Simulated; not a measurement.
# H8Cr2Re2, a composed functional: a self-consistent calculation at fixed positions

Program: an electronic-structure code (development build), plane waves with its own PAW datasets. The cell is a known structure type with other elements put in, then strained and with its atoms displaced. It was generated, and needn't be a real material.

## Input

Lengths are in Å, energies in eV and positions fractional. Keys for the starting density, mixing and convergence are left out.

```yaml
crystal:
  lattice:
    - [4.58262, 2.796604, -0.016718]
    - [4.563713, -2.765579, -0.027321]
    - [0.178414, -0.008046, -4.452563]
  atoms:
    - { symbol: H, position: [0.141417, 0.125499, 0.228317] }
    - { symbol: H, position: [0.898617, 0.855621, 0.770758] }
    - { symbol: Cr, position: [0.268737, 0.216767, 0.513953] }
    - { symbol: Cr, position: [0.74822, 0.714414, 0.547059] }
    - { symbol: H, position: [0.354627, 0.892465, 0.705674] }
    - { symbol: H, position: [0.085042, 0.626486, 0.254577] }
    - { symbol: H, position: [0.617172, 0.091955, 0.291127] }
    - { symbol: H, position: [0.937478, 0.337584, 0.688981] }
    - { symbol: H, position: [0.385598, 0.413843, 0.763414] }
    - { symbol: H, position: [0.612693, 0.584746, 0.264335] }
    - { symbol: Re, position: [0.793145, 0.222921, 0.990069] }
    - { symbol: Re, position: [0.242042, 0.766733, 0.013036] }
kpoints:
  mp_grid: { grid: [4, 4, 4], shift: [0.0, 0.0, 0.5] }
magnetization:
  spin_polarized: false
scf:
  occupations: { method: fermi_dirac }
  lower_state_search: "off"
hamiltonian:
  pseudopotentials: { kind: paw }
  xc: { exchange: pbe, correlation: vwn5 }
basis:
  ecutwfc: 420
```

## Result

- Free energy: -28842.8344 eV per cell, -2403.5695 eV per atom (its zero depends on the PAW datasets)
- Energy extrapolated to zero smearing: -28842.5890 eV per cell
- Valence electrons: 66
- k-points at the start of the run: 32
- Spin: not polarised

Electrons near each atom are the smooth valence density's integral over a sphere (radii in Å: H 0.66, Cr 1.40, Re 1.40). The spheres may overlap, only waves up to 11 Å⁻¹ are summed, and the values aren't ionic charges.

| Atom | Electrons |
|---|---|
| H 1 | 0.73 |
| H 2 | 0.71 |
| Cr 3 | 13.32 |
| Cr 4 | 13.18 |
| H 5 | 0.78 |
| H 6 | 0.74 |
| H 7 | 0.69 |
| H 8 | 0.78 |
| H 9 | 0.67 |
| H 10 | 0.68 |
| Re 11 | 13.47 |
| Re 12 | 13.63 |

Long-wave Fourier components of the smooth valence density, as its integral over the cell times exp(-iG·r), in electrons:

| h k l | d, Å | Re | Im |
|---|---|---|---|
| 1 0 0 | 4.766 | 2.52 | -0.73 |
| 0 1 0 | 4.736 | 3.05 | 0.09 |
| 1 1 0 | 4.569 | -0.17 | -5.53 |
| 0 0 1 | 4.452 | -0.57 | 4.06 |
| 0 1 1 | 3.288 | 1.76 | 0.24 |
| 1 0 1 | 3.286 | 1.38 | 0.04 |
| 1 1 1 | 3.262 | 37.4 | -1.37 |
| 1 0 -1 | 3.221 | 7.14 | -0.34 |
| 0 1 -1 | 3.202 | 3.20 | 1.01 |
| 1 1 -1 | 3.119 | 34.6 | 5.48 |
| 1 -1 0 | 2.781 | 2.89 | -2.76 |
| 2 1 0 | 2.679 | 4.13 | -0.25 |
| 1 2 0 | 2.664 | 1.98 | 0.46 |
| 2 0 0 | 2.383 | -25.9 | 4.03 |

This state isn't known to be the ground state.
